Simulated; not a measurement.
# BH3, r2SCAN: a self-consistent calculation at fixed positions

Program: an electronic-structure code (development build), plane waves with its own PAW datasets. The system is an isolated atom, molecule or cluster in a periodic box.

## Input

Lengths are in Å, energies in eV and positions fractional. Keys for the starting density, mixing and convergence are left out.

```yaml
crystal:
  lattice:
    - [10.255464, 0.0, 0.0]
    - [0.0, 8.956063, 0.0]
    - [0.0, 0.0, 10.128521]
  atoms:
    - { symbol: B, position: [0.512719796, 0.49342607, 0.519456237] }
    - { symbol: H, position: [0.405460092, 0.464286751, 0.543631652] }
    - { symbol: H, position: [0.594539908, 0.47588163, 0.589458223] }
    - { symbol: H, position: [0.54161933, 0.535713249, 0.410541777] }
kpoints:
  mp_grid: { grid: [1, 1, 1], shift: [0.0, 0.0, 0.0] }
magnetization:
  spin_polarized: false
scf:
  occupations: { method: fermi_dirac }
  lower_state_search: "off"
hamiltonian:
  pseudopotentials: { kind: paw }
  xc: r2scan
basis:
  ecutwfc: 500
```

## Result

- Free energy: -203.3267 eV per cell, -50.8317 eV per atom (its zero depends on the PAW datasets)
- Energy extrapolated to zero smearing: -203.3267 eV per cell
- Valence electrons: 6
- k-points at the start of the run: 1
- Spin: not polarised

Electrons near each atom are the smooth valence density's integral over a sphere (radii in Å: B 1.15, H 0.66). The spheres may overlap, only waves up to 11 Å⁻¹ are summed, and the values aren't ionic charges.

| Atom | Electrons |
|---|---|
| B 1 | 3.25 |
| H 2 | 0.83 |
| H 3 | 0.87 |
| H 4 | 0.79 |

Long-wave Fourier components of the smooth valence density, as its integral over the cell times exp(-iG·r), in electrons:

| h k l | d, Å | Re | Im |
|---|---|---|---|
| 1 0 0 | 10.255 | -5.29 | 0.47 |
| 0 0 1 | 10.129 | -5.31 | 0.58 |
| 0 1 0 | 8.956 | -5.59 | -0.26 |
| 1 0 1 | 7.206 | 4.65 | -0.79 |
| 1 0 -1 | 7.206 | 4.72 | 0.09 |
| 1 1 0 | 6.746 | 4.83 | -0.24 |
| 1 -1 0 | 6.746 | 5.03 | -0.65 |
| 0 1 1 | 6.709 | 5.25 | -0.30 |
| 0 1 -1 | 6.709 | 4.64 | 0.80 |
| 1 1 1 | 5.614 | -4.51 | 0.60 |
| 1 1 -1 | 5.614 | -4.05 | -0.31 |
| 1 -1 1 | 5.614 | -4.16 | 0.90 |
| 1 -1 -1 | 5.614 | -4.78 | 0.14 |
| 2 0 0 | 5.128 | 3.56 | -0.78 |

This state isn't known to be the ground state.
